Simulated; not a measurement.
# Sn2BaZn2, RPBE: a self-consistent calculation at fixed positions

Program: an electronic-structure code (development build), plane waves with its own PAW datasets. The cell is a crystal's, with a point defect. It was generated, and needn't be a real material.

## Input

Lengths are in Å, energies in eV and positions fractional. Keys for the starting density, mixing and convergence are left out.

```yaml
crystal:
  lattice:
    - [2.387818, 4.056581, 0.170626]
    - [-2.215237, 3.956941, 0.08995]
    - [0.168991, 0.315134, 9.824451]
  atoms:
    - { symbol: Sn, position: [0.349307, 0.336289, 0.245268] }
    - { symbol: Sn, position: [0.658225, 0.688438, 0.745894] }
    - { symbol: Ba, position: [0.008052, 0.994651, 0.496608] }
    - { symbol: Zn, position: [0.335024, 0.333983, 0.748768] }
    - { symbol: Zn, position: [0.661023, 0.675474, 0.250542] }
kpoints:
  mp_grid: { grid: [5, 5, 2], shift: [0.5, 0.5, 0.0] }
magnetization:
  spin_polarized: false
scf:
  occupations: { method: methfessel_paxton, width: 0.1184 }
  lower_state_search: "off"
hamiltonian:
  pseudopotentials: { kind: paw }
  xc: rpbe
basis:
  ecutwfc: 420
```

## Result

- Free energy: -24673.5896 eV per cell, -4934.7179 eV per atom (its zero depends on the PAW datasets)
- Energy extrapolated to zero smearing: -24673.5899 eV per cell
- Valence electrons: 62
- k-points at the start of the run: 26
- Spin: not polarised

Electrons near each atom are the smooth valence density's integral over a sphere (radii in Å: Sn 1.40, Ba 1.40, Zn 1.40). The spheres may overlap, only waves up to 11 Å⁻¹ are summed, and the values aren't ionic charges.

| Atom | Electrons |
|---|---|
| Sn 1 | 12.28 |
| Sn 2 | 12.28 |
| Ba 3 | 7.38 |
| Zn 4 | 11.19 |
| Zn 5 | 11.20 |

Long-wave Fourier components of the smooth valence density, as its integral over the cell times exp(-iG·r), in electrons:

| h k l | d, Å | Re | Im |
|---|---|---|---|
| 0 0 1 | 9.805 | -8.86 | -0.19 |
| 0 0 2 | 4.902 | -36.5 | -1.05 |
| 1 0 0 | 4.059 | -16.2 | -0.11 |
| 1 1 0 | 3.998 | -14.1 | 1.05 |
| 0 1 0 | 3.916 | -12.8 | 1.14 |
| 1 0 1 | 3.834 | -4.83 | 0.31 |
| 1 1 1 | 3.787 | -4.09 | -1.02 |
| 1 0 -1 | 3.672 | -4.70 | -0.64 |
| 0 1 1 | 3.641 | -5.11 | 0.14 |
| 0 1 -1 | 3.633 | -3.93 | -1.32 |
| 1 1 -1 | 3.623 | -4.80 | 1.98 |
| 0 0 3 | 3.268 | -3.44 | -0.24 |
| 1 0 2 | 3.225 | 22.5 | 0.43 |
| 1 1 2 | 3.199 | 21.1 | -0.40 |

This state isn't known to be the ground state.
